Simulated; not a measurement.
# NiSm, PBE: a self-consistent calculation at fixed positions

Program: an electronic-structure code (development build), plane waves with its own PAW datasets. The cell is a known structure type with other elements put in, then strained and with its atoms displaced. It was generated, and needn't be a real material.

## Input

Lengths are in Å, energies in eV and positions fractional. Keys for the starting density, mixing and convergence are left out.

```yaml
crystal:
  lattice:
    - [3.422827, -0.00592, 0.03002]
    - [-0.00592, 3.425484, 0.056993]
    - [0.03002, 0.056993, 3.463001]
  atoms:
    - { symbol: Ni, position: [0.052341, 0.950302, 0.983953] }
    - { symbol: Sm, position: [0.431497, 0.415383, 0.525822] }
kpoints:
  mp_grid: { grid: [5, 5, 5], shift: [0.5, 0.0, 0.0] }
magnetization:
  spin_polarized: true
scf:
  occupations: { method: fermi_dirac }
hamiltonian:
  pseudopotentials: { kind: paw }
  xc: pbe
basis:
  ecutwfc: 420
```

## Result

- Free energy: -14084.2925 eV per cell, -7042.1462 eV per atom (its zero depends on the PAW datasets)
- Energy extrapolated to zero smearing: -14084.1637 eV per cell
- Valence electrons: 34
- k-points at the start of the run: 63
- Spin: collinear
- Total spin moment of the cell: about 5.8 μB

Electrons near each atom are the smooth valence density's integral over a sphere (radii in Å: Ni 1.38, Sm 1.40). The spheres may overlap, only waves up to 11 Å⁻¹ are summed, and the values aren't ionic charges. The spin moments are the program's own, from other spheres that don't overlap.

| Atom | Electrons | Spin moment, μB |
|---|---|---|
| Ni 1 | 17.56 | -0.16 |
| Sm 2 | 13.92 | 5.41 |

Long-wave Fourier components of the smooth valence density, as its integral over the cell times exp(-iG·r), in electrons:

| h k l | d, Å | Re | Im |
|---|---|---|---|
| 0 0 1 | 3.461 | 4.72 | 3.08 |
| 0 1 0 | 3.424 | 5.35 | -0.53 |
| 1 0 0 | 3.422 | 4.76 | -8.80 |
| 0 1 1 | 2.475 | 17.8 | 7.47 |
| 1 0 1 | 2.455 | 18.6 | -0.90 |
| 1 -1 0 | 2.425 | 16.5 | -7.92 |
| 1 1 0 | 2.416 | 16.0 | 5.38 |
| 1 0 -1 | 2.413 | 16.6 | -1.23 |
| 0 1 -1 | 2.395 | 16.9 | 6.81 |
| 1 1 1 | 2.015 | 6.80 | -2.89 |
| 1 -1 -1 | 1.997 | 2.51 | -7.36 |
| 1 -1 1 | 1.976 | 3.97 | -4.00 |
| 1 1 -1 | 1.949 | 7.98 | -5.68 |
| 0 0 2 | 1.731 | 12.6 | 0.64 |

This state isn't known to be the ground state. An open f shell has many self-consistent states, and a run often ends in a higher one.
